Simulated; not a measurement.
# F6AsK, PBE0: a self-consistent calculation at fixed positions

Program: an electronic-structure code (development build), plane waves with its own PAW datasets. The cell matches entry 2310606 of the Crystallography Open Database, at 0.989 times its volume per atom.

## Input

Lengths are in Å, energies in eV and positions fractional. Keys for the starting density, mixing and convergence are left out.

```yaml
crystal:
  lattice:
    - [3.662592, 2.114599, 2.402873]
    - [-3.662592, 2.114599, 2.402873]
    - [0.0, -4.229197, 2.402873]
  atoms:
    - { symbol: F, position: [0.265, 0.265, 0.926] }
    - { symbol: F, position: [0.926, 0.265, 0.265] }
    - { symbol: F, position: [0.265, 0.926, 0.265] }
    - { symbol: F, position: [0.074, 0.735, 0.735] }
    - { symbol: F, position: [0.735, 0.735, 0.074] }
    - { symbol: F, position: [0.735, 0.074, 0.735] }
    - { symbol: As, position: [0.0, 0.0, 0.0] }
    - { symbol: K, position: [0.5, 0.5, 0.5] }
kpoints:
  mp_grid: { grid: [2, 2, 2], shift: [0, 0, 0] }
magnetization:
  spin_polarized: false
scf:
  occupations: { method: fermi_dirac }
hamiltonian:
  pseudopotentials: { kind: paw }
  xc: pbe0
basis:
  ecutwfc: 420
```

## Result

The hybrid ran on the mesh above. Its free energy and density were then corrected to a 4×4×4 mesh, by adding the change that a PBE run showed between the two meshes.

- Free energy: -11248.1064 eV per cell, -1406.0133 eV per atom (its zero depends on the PAW datasets)
- Valence electrons: 66
- k-points at the start of the run: 4
- Spin: not polarised

Electrons near each atom are the smooth valence density's integral over a sphere (radii in Å: F 0.96, As 1.40, K 1.40). The spheres may overlap, only waves up to 11 Å⁻¹ are summed, and the values aren't ionic charges.

| Atom | Electrons |
|---|---|
| F 1 | 6.75 |
| F 2 | 6.75 |
| F 3 | 6.75 |
| F 4 | 6.75 |
| F 5 | 6.75 |
| F 6 | 6.75 |
| As 7 | 16.14 |
| K 8 | 7.82 |

Long-wave Fourier components of the smooth valence density, as its integral over the cell times exp(-iG·r), in electrons:

| h k l | d, Å | Re | Im |
|---|---|---|---|
| 1 0 0 | 4.762 | 14.2 | 0.00 |
| 0 0 1 | 4.762 | 14.2 | 0.00 |
| 0 1 0 | 4.762 | 14.2 | 0.00 |
| 1 0 -1 | 3.663 | 15.9 | 0.00 |
| 1 -1 0 | 3.663 | 15.9 | 0.00 |
| 0 1 -1 | 3.663 | 15.9 | 0.00 |
| 0 1 1 | 3.134 | 12.2 | 0.00 |
| 1 0 1 | 3.134 | 12.2 | 0.00 |
| 1 1 0 | 3.134 | 12.2 | 0.00 |
| 1 1 -1 | 2.903 | 15.2 | 0.00 |
| 1 -1 1 | 2.903 | 15.2 | 0.00 |
| 1 -1 -1 | 2.903 | 15.2 | 0.00 |
| 1 1 1 | 2.403 | -23.0 | 0.00 |
| 2 0 0 | 2.381 | -0.71 | 0.00 |

This state isn't known to be the ground state.
